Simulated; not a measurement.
# I2Na2O8, r2SCAN: a self-consistent calculation at fixed positions

Program: an electronic-structure code (development build), plane waves with its own PAW datasets. The cell matches entry 1010016 of the Crystallography Open Database, at 1.042 times its volume per atom.

## Input

Lengths are in Å, energies in eV and positions fractional. Keys for the starting density, mixing and convergence are left out.

```yaml
crystal:
  lattice:
    - [0.0, 5.395626, 0.0]
    - [5.395626, 0.0, 0.0]
    - [2.697813, 2.697813, -6.047294]
  atoms:
    - { symbol: I, position: [0.0, 0.0, 0.0] }
    - { symbol: I, position: [0.75, 0.25, 0.5] }
    - { symbol: Na, position: [0.5, 0.5, 0.0] }
    - { symbol: Na, position: [0.25, 0.75, 0.5] }
    - { symbol: O, position: [0.248, 0.309, 0.822] }
    - { symbol: O, position: [0.059, 0.18, 0.322] }
    - { symbol: O, position: [0.93, 0.869, 0.822] }
    - { symbol: O, position: [0.619, 0.498, 0.322] }
    - { symbol: O, position: [0.502, 0.941, 0.678] }
    - { symbol: O, position: [0.691, 0.07, 0.178] }
    - { symbol: O, position: [0.82, 0.381, 0.678] }
    - { symbol: O, position: [0.131, 0.752, 0.178] }
kpoints:
  mp_grid: { grid: [4, 4, 3], shift: [0.5, 0.5, 0.5] }
magnetization:
  spin_polarized: false
scf:
  occupations: { method: fermi_dirac }
  lower_state_search: "off"
hamiltonian:
  pseudopotentials: { kind: paw }
  xc: r2scan
basis:
  ecutwfc: 500
```

## Result

- Free energy: -22568.8508 eV per cell, -1880.7376 eV per atom (its zero depends on the PAW datasets)
- Energy extrapolated to zero smearing: -22568.8508 eV per cell
- Valence electrons: 100
- k-points at the start of the run: 24
- Spin: not polarised

Electrons near each atom are the smooth valence density's integral over a sphere (radii in Å: I 1.40, Na 1.40, O 0.95). The spheres may overlap, only waves up to 11 Å⁻¹ are summed, and the values aren't ionic charges.

| Atom | Electrons |
|---|---|
| I 1 | 16.30 |
| I 2 | 16.30 |
| Na 3 | 8.19 |
| Na 4 | 8.19 |
| O 5 | 5.70 |
| O 6 | 5.70 |
| O 7 | 5.70 |
| O 8 | 5.70 |
| O 9 | 5.70 |
| O 10 | 5.70 |
| O 11 | 5.70 |
| O 12 | 5.70 |

Long-wave Fourier components of the smooth valence density, as its integral over the cell times exp(-iG·r), in electrons:

| h k l | d, Å | Re | Im |
|---|---|---|---|
| 0 1 0 | 4.928 | 10.1 | -10.1 |
| 0 1 1 | 4.928 | 10.1 | 10.1 |
| 1 0 0 | 4.928 | 10.1 | 10.1 |
| 1 0 1 | 4.928 | 10.1 | -10.1 |
| 0 1 2 | 3.230 | 5.96 | -5.96 |
| 0 1 -1 | 3.230 | 5.96 | 5.96 |
| 1 0 2 | 3.230 | 5.96 | 5.96 |
| 1 0 -1 | 3.230 | 5.96 | -5.96 |
| 1 1 0 | 3.227 | 35.8 | 0.00 |
| 1 1 2 | 3.227 | 35.8 | 0.00 |
| 1 -1 1 | 3.227 | 35.8 | 0.00 |
| 1 -1 -1 | 3.227 | 35.8 | 0.00 |
| 0 0 2 | 3.024 | 10.9 | 0.00 |
| 0 2 1 | 2.698 | 8.47 | 0.00 |

This state isn't known to be the ground state.
